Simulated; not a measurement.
# H4Nd2, PBE +U: a self-consistent calculation at fixed positions

Program: an electronic-structure code (development build), plane waves with its own PAW datasets. The cell matches entry 1538928 of the Crystallography Open Database, at 0.985 times its volume per atom.

## Input

Lengths are in Å, energies in eV and positions fractional. Keys for the starting density, mixing and convergence are left out.

```yaml
crystal:
  lattice:
    - [0.0, 2.712646, 2.712646]
    - [2.712646, 0.0, 2.712646]
    - [5.425292, 5.425292, 0.0]
  atoms:
    - { symbol: H, position: [0.25, 0.25, 0.125] }
    - { symbol: H, position: [0.25, 0.25, 0.625] }
    - { symbol: H, position: [0.75, 0.75, 0.375] }
    - { symbol: H, position: [0.75, 0.75, 0.875] }
    - { symbol: Nd, position: [0.0, 0.0, 0.0], spin: 3.0 }
    - { symbol: Nd, position: [0.0, 0.0, 0.5], spin: 3.0 }
kpoints:
  mp_grid: { grid: [6, 6, 3], shift: [0.0, 0.0, 0.0] }
magnetization:
  spin_polarized: true
scf:
  occupations: { method: fermi_dirac, width: 0.1455 }
hamiltonian:
  pseudopotentials: { kind: paw }
  xc: pbe
  hubbard:
    projectors: all-electron-ortho-atomic
    sites: [{ species: Nd, l: f, u_eff: 2.56 }]
basis:
  ecutwfc: 420
```

## Result

- Free energy: -14728.4140 eV per cell, -2454.7357 eV per atom (its zero depends on the PAW datasets)
- Energy extrapolated to zero smearing: -14728.3130 eV per cell
- Valence electrons: 32
- k-points at the start of the run: 56 (the crystal's symmetry wasn't imposed)
- Spin: collinear
- Total spin moment of the cell: about 6.8 μB

Electrons near each atom are the smooth valence density's integral over a sphere (radii in Å: H 0.66, Nd 1.40). The spheres may overlap, only waves up to 11 Å⁻¹ are summed, and the values aren't ionic charges. The spin moments are the program's own, from other spheres that don't overlap.

| Atom | Electrons | Spin moment, μB |
|---|---|---|
| H 1 | 0.68 | 0.00 |
| H 2 | 0.68 | 0.00 |
| H 3 | 0.68 | 0.00 |
| H 4 | 0.68 | 0.00 |
| Nd 5 | 11.50 | 3.01 |
| Nd 6 | 11.50 | 3.01 |

Long-wave Fourier components of the smooth valence density, as its integral over the cell times exp(-iG·r), in electrons:

| h k l | d, Å | Re | Im |
|---|---|---|---|
| 0 0 2 | 3.132 | 13.7 | 0.00 |
| 0 1 0 | 3.132 | 13.7 | 0.00 |
| 1 0 0 | 3.132 | 13.7 | 0.00 |
| 1 1 2 | 3.132 | 13.7 | 0.00 |
| 0 1 2 | 2.713 | 8.63 | 0.00 |
| 1 0 2 | 2.713 | 8.63 | 0.00 |
| 1 1 0 | 2.713 | 8.63 | 0.00 |
| 0 1 -2 | 1.918 | 7.55 | 0.00 |
| 1 0 -2 | 1.918 | 7.55 | 0.00 |
| 1 1 4 | 1.918 | 7.55 | 0.00 |
| 1 2 2 | 1.918 | 7.55 | 0.00 |
| 1 -1 0 | 1.918 | 7.55 | 0.00 |
| 2 1 2 | 1.918 | 7.55 | 0.00 |
| 0 1 4 | 1.636 | 3.23 | 0.00 |

This state isn't known to be the ground state. An open f shell has many self-consistent states, and a run often ends in a higher one.
